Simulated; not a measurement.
# N8, PBE: a self-consistent calculation at fixed positions

Program: an electronic-structure code (development build), plane waves with its own PAW datasets. The cell is strained, with displaced atoms. It was generated, and needn't be a real material.

## Input

Lengths are in Å, energies in eV and positions fractional. Keys for the starting density, mixing and convergence are left out.

```yaml
crystal:
  lattice:
    - [5.75229334, 0.12332431, -0.03653805]
    - [0.12332431, 5.50692758, 0.07493538]
    - [-0.03653805, 0.07493538, 5.7248751]
  atoms:
    - { symbol: "N", position: [0.06165659, 0.0487831, 0.05966398] }
    - { symbol: "N", position: [0.45317688, 0.94534331, 0.54996115] }
    - { symbol: "N", position: [0.56042513, 0.45060896, 0.94639793] }
    - { symbol: "N", position: [0.94821558, 0.54992427, 0.44699283] }
    - { symbol: "N", position: [0.94660489, 0.95284365, 0.94343723] }
    - { symbol: "N", position: [0.55622115, 0.05666615, 0.43754736] }
    - { symbol: "N", position: [0.44096019, 0.55771071, 0.05520986] }
    - { symbol: "N", position: [0.05347831, 0.43898817, 0.54972631] }
kpoints:
  mp_grid: { grid: [3, 3, 3], shift: [0.0, 0.0, 0.0] }
magnetization:
  spin_polarized: false
scf:
  occupations: { method: fermi_dirac }
  lower_state_search: "off"
hamiltonian:
  pseudopotentials: { kind: paw }
  xc: pbe
total_charge: -1
basis:
  ecutwfc: 420
```

## Result

- Free energy: -3069.2931 eV per cell, -383.6616 eV per atom (its zero depends on the PAW datasets)
- Energy extrapolated to zero smearing: -3069.2004 eV per cell
- Valence electrons: 41
- k-points at the start of the run: 14
- Spin: not polarised

Electrons near each atom are the smooth valence density's integral over a sphere (radii in Å: N 1.02). The spheres may overlap, only waves up to 11 Å⁻¹ are summed, and the values aren't ionic charges.

| Atom | Electrons |
|---|---|
| N 1 | 5.61 |
| N 2 | 5.67 |
| N 3 | 5.60 |
| N 4 | 5.91 |
| N 5 | 5.61 |
| N 6 | 5.67 |
| N 7 | 5.60 |
| N 8 | 5.91 |

Long-wave Fourier components of the smooth valence density, as its integral over the cell times exp(-iG·r), in electrons:

| h k l | d, Å | Re | Im |
|---|---|---|---|
| 1 0 0 | 5.748 | -0.04 | 0.02 |
| 0 0 1 | 5.723 | 0.01 | -0.54 |
| 0 1 0 | 5.502 | 0.17 | -0.16 |
| 1 0 -1 | 4.083 | 0.23 | -0.42 |
| 1 1 0 | 4.065 | 0.10 | -0.45 |
| 1 0 1 | 4.028 | -0.36 | -0.09 |
| 0 1 1 | 4.021 | 0.03 | 0.19 |
| 0 1 -1 | 3.913 | 0.12 | 0.61 |
| 1 -1 0 | 3.890 | -0.13 | 0.38 |
| 1 1 1 | 3.330 | 23.7 | -0.09 |
| 1 1 -1 | 3.298 | 23.3 | -0.44 |
| 1 -1 -1 | 3.260 | 23.0 | -0.73 |
| 1 -1 1 | 3.175 | 22.4 | -0.08 |
| 2 0 0 | 2.874 | 19.1 | -0.63 |

This state isn't known to be the ground state.
